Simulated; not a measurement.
# I6C2H2, PBE: a self-consistent calculation at fixed positions

Program: an electronic-structure code (development build), plane waves with its own PAW datasets. The cell matches entry 5900001 of the Crystallography Open Database, at 0.992 times its volume per atom.

## Input

Lengths are in Å, energies in eV and positions fractional. Keys for the starting density, mixing and convergence are left out.

```yaml
crystal:
  lattice:
    - [3.405634, 5.898727, 0.0]
    - [-3.405634, 5.898727, 0.0]
    - [0.0, 0.0, 7.509347]
  atoms:
    - { symbol: I, position: [0.356, 0.688, 0.0] }
    - { symbol: I, position: [0.312, 0.044, 0.5] }
    - { symbol: I, position: [0.956, 0.356, 0.0] }
    - { symbol: I, position: [0.644, 0.312, 0.5] }
    - { symbol: I, position: [0.688, 0.956, 0.0] }
    - { symbol: I, position: [0.044, 0.644, 0.5] }
    - { symbol: C, position: [0.66667, 0.66666, 0.096] }
    - { symbol: C, position: [0.33334, 0.33333, 0.596] }
    - { symbol: H, position: [0.66667, 0.66666, 0.239] }
    - { symbol: H, position: [0.33334, 0.33333, 0.739] }
kpoints:
  mp_grid: { grid: [3, 3, 3], shift: [0.0, 0.0, 0.5] }
magnetization:
  spin_polarized: false
scf:
  occupations: { method: fermi_dirac }
  lower_state_search: "off"
hamiltonian:
  pseudopotentials: { kind: paw }
  xc: pbe
basis:
  ecutwfc: 420
```

## Result

- Free energy: -45607.8251 eV per cell, -4560.7825 eV per atom (its zero depends on the PAW datasets)
- Energy extrapolated to zero smearing: -45607.8251 eV per cell
- Valence electrons: 112
- k-points at the start of the run: 6
- Spin: not polarised

Electrons near each atom are the smooth valence density's integral over a sphere (radii in Å: I 1.40, C 1.06, H 0.66). The spheres may overlap, only waves up to 11 Å⁻¹ are summed, and the values aren't ionic charges.

| Atom | Electrons |
|---|---|
| I 1 | 15.09 |
| I 2 | 15.09 |
| I 3 | 15.09 |
| I 4 | 15.09 |
| I 5 | 15.09 |
| I 6 | 15.09 |
| C 7 | 3.90 |
| C 8 | 3.90 |
| H 9 | 0.89 |
| H 10 | 0.89 |

Long-wave Fourier components of the smooth valence density, as its integral over the cell times exp(-iG·r), in electrons:

| h k l | d, Å | Re | Im |
|---|---|---|---|
| 0 1 0 | 5.899 | -5.27 | 0.00 |
| 1 0 0 | 5.899 | -5.27 | 0.00 |
| 1 1 0 | 5.899 | -5.27 | 0.00 |
| 0 1 1 | 4.639 | 4.25 | 15.4 |
| 0 1 -1 | 4.639 | -4.25 | 15.4 |
| 1 0 1 | 4.639 | 4.25 | 15.4 |
| 1 0 -1 | 4.639 | -4.25 | 15.4 |
| 1 1 1 | 4.639 | -4.25 | -15.4 |
| 1 1 -1 | 4.639 | 4.25 | -15.4 |
| 0 0 2 | 3.755 | 71.5 | -5.62 |
| 1 2 0 | 3.406 | -25.2 | 0.00 |
| 1 -1 0 | 3.406 | -25.2 | 0.00 |
| 2 1 0 | 3.406 | -25.2 | 0.00 |
| 0 1 2 | 3.167 | -0.97 | 2.21 |

This state isn't known to be the ground state.
